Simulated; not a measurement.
# Ti2N2Cl2, r2SCAN: a self-consistent calculation at fixed positions

Program: an electronic-structure code (development build), plane waves with its own PAW datasets. The cell is a known structure type with other elements put in, then strained and with its atoms displaced. It was generated, and needn't be a real material.

## Input

Lengths are in Å, energies in eV and positions fractional. Keys for the starting density, mixing and convergence are left out.

```yaml
crystal:
  lattice:
    - [3.786927, 0.004424, -0.014105]
    - [0.003773, 3.233966, -0.00019]
    - [-0.029927, -0.000472, 8.090069]
  atoms:
    - { symbol: Ti, position: [0.012604, 0.48083, 0.082411] }
    - { symbol: Ti, position: [0.521312, 0.984775, 0.916621] }
    - { symbol: "N", position: [0.001123, 0.003941, 0.948117] }
    - { symbol: "N", position: [0.541263, 0.493423, 0.046667] }
    - { symbol: Cl, position: [0.999154, 0.999018, 0.338835] }
    - { symbol: Cl, position: [0.5056, 0.519503, 0.679967] }
kpoints:
  mp_grid: { grid: [5, 6, 3], shift: [0.0, 0.5, 0.5] }
magnetization:
  spin_polarized: false
scf:
  occupations: { method: cold, width: 0.1484 }
  lower_state_search: "off"
hamiltonian:
  pseudopotentials: { kind: paw }
  xc: r2scan
basis:
  ecutwfc: 500
```

## Result

- Free energy: -7955.3573 eV per cell, -1325.8929 eV per atom (its zero depends on the PAW datasets)
- Energy extrapolated to zero smearing: -7955.3573 eV per cell
- Valence electrons: 48
- k-points at the start of the run: 45
- Spin: not polarised

Electrons near each atom are the smooth valence density's integral over a sphere (radii in Å: Ti 1.40, N 1.02, Cl 1.28). The spheres may overlap, only waves up to 11 Å⁻¹ are summed, and the values aren't ionic charges.

| Atom | Electrons |
|---|---|
| Ti 1 | 11.98 |
| Ti 2 | 12.08 |
| N 3 | 5.21 |
| N 4 | 5.23 |
| Cl 5 | 6.17 |
| Cl 6 | 6.22 |

Long-wave Fourier components of the smooth valence density, as its integral over the cell times exp(-iG·r), in electrons:

| h k l | d, Å | Re | Im |
|---|---|---|---|
| 0 0 1 | 8.090 | 21.9 | 0.56 |
| 0 0 2 | 4.045 | 10.3 | 0.94 |
| 1 0 0 | 3.787 | 0.18 | 1.69 |
| 1 0 -1 | 3.439 | 0.36 | 14.0 |
| 1 0 1 | 3.420 | -0.93 | -11.4 |
| 0 1 0 | 3.234 | 0.05 | 0.07 |
| 0 1 -1 | 3.003 | 0.76 | -3.58 |
| 0 1 1 | 3.003 | -1.58 | 2.44 |
| 1 0 -2 | 2.775 | 1.35 | 3.61 |
| 1 0 2 | 2.754 | -0.01 | -2.05 |
| 0 0 3 | 2.697 | 9.96 | -0.86 |
| 0 1 -2 | 2.526 | 1.28 | -18.9 |
| 0 1 2 | 2.526 | -0.62 | 17.9 |
| 1 1 0 | 2.462 | -1.44 | -1.14 |

This state isn't known to be the ground state.
